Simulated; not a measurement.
# KAg2PS4, PBE: a self-consistent calculation at fixed positions

Program: an electronic-structure code (development build), plane waves with its own PAW datasets. The cell matches entry 1509658 of the Crystallography Open Database, at 1.033 times its volume per atom.

## Input

Lengths are in Å, energies in eV and positions fractional. Keys for the starting density, mixing and convergence are left out.

```yaml
crystal:
  lattice:
    - [-3.360079, 3.360079, 4.129544]
    - [3.360079, -3.360079, 4.129544]
    - [3.360079, 3.360079, -4.129544]
  atoms:
    - { symbol: K, position: [0.5, 0.5, 0.0] }
    - { symbol: Ag, position: [0.75, 0.25, 0.5] }
    - { symbol: Ag, position: [0.25, 0.75, 0.5] }
    - { symbol: P, position: [0.0, 0.0, 0.0] }
    - { symbol: S, position: [0.32111, 0.32111, 0.36262] }
    - { symbol: S, position: [0.67889, 0.04151, 0.0] }
    - { symbol: S, position: [0.95849, 0.95849, 0.63738] }
    - { symbol: S, position: [0.04151, 0.67889, 0.0] }
kpoints:
  mp_grid: { grid: [4, 4, 4], shift: [0.0, 0.0, 0.0] }
magnetization:
  spin_polarized: false
scf:
  occupations: { method: fermi_dirac }
  lower_state_search: "off"
hamiltonian:
  pseudopotentials: { kind: paw }
  xc: pbe
basis:
  ecutwfc: 420
```

## Result

- Free energy: -21086.6868 eV per cell, -2635.8359 eV per atom (its zero depends on the PAW datasets)
- Energy extrapolated to zero smearing: -21086.6866 eV per cell
- Valence electrons: 76
- k-points at the start of the run: 13
- Spin: not polarised

Electrons near each atom are the smooth valence density's integral over a sphere (radii in Å: K 1.40, Ag 1.40, P 1.39, S 1.32). The spheres may overlap, only waves up to 11 Å⁻¹ are summed, and the values aren't ionic charges.

| Atom | Electrons |
|---|---|
| K 1 | 7.83 |
| Ag 2 | 17.96 |
| Ag 3 | 17.96 |
| P 4 | 5.41 |
| S 5 | 5.44 |
| S 6 | 5.44 |
| S 7 | 5.44 |
| S 8 | 5.44 |

Long-wave Fourier components of the smooth valence density, as its integral over the cell times exp(-iG·r), in electrons:

| h k l | d, Å | Re | Im |
|---|---|---|---|
| 0 1 0 | 5.213 | 1.21 | 0.00 |
| 0 1 -1 | 5.213 | 1.21 | 0.00 |
| 1 0 0 | 5.213 | 1.21 | 0.00 |
| 1 0 -1 | 5.213 | 1.21 | 0.00 |
| 0 0 1 | 4.752 | -18.8 | 0.00 |
| 1 -1 0 | 4.752 | -18.8 | 0.00 |
| 1 1 -1 | 4.130 | -23.9 | 0.00 |
| 1 -1 1 | 3.360 | 26.7 | 0.00 |
| 1 -1 -1 | 3.360 | 26.7 | 0.00 |
| 0 2 -1 | 3.117 | 32.5 | -9.04 |
| 1 1 0 | 3.117 | 32.5 | 9.04 |
| 1 1 -2 | 3.117 | 32.5 | 9.04 |
| 2 0 -1 | 3.117 | 32.5 | -9.04 |
| 0 1 1 | 2.824 | -5.00 | 5.11 |

This state isn't known to be the ground state.
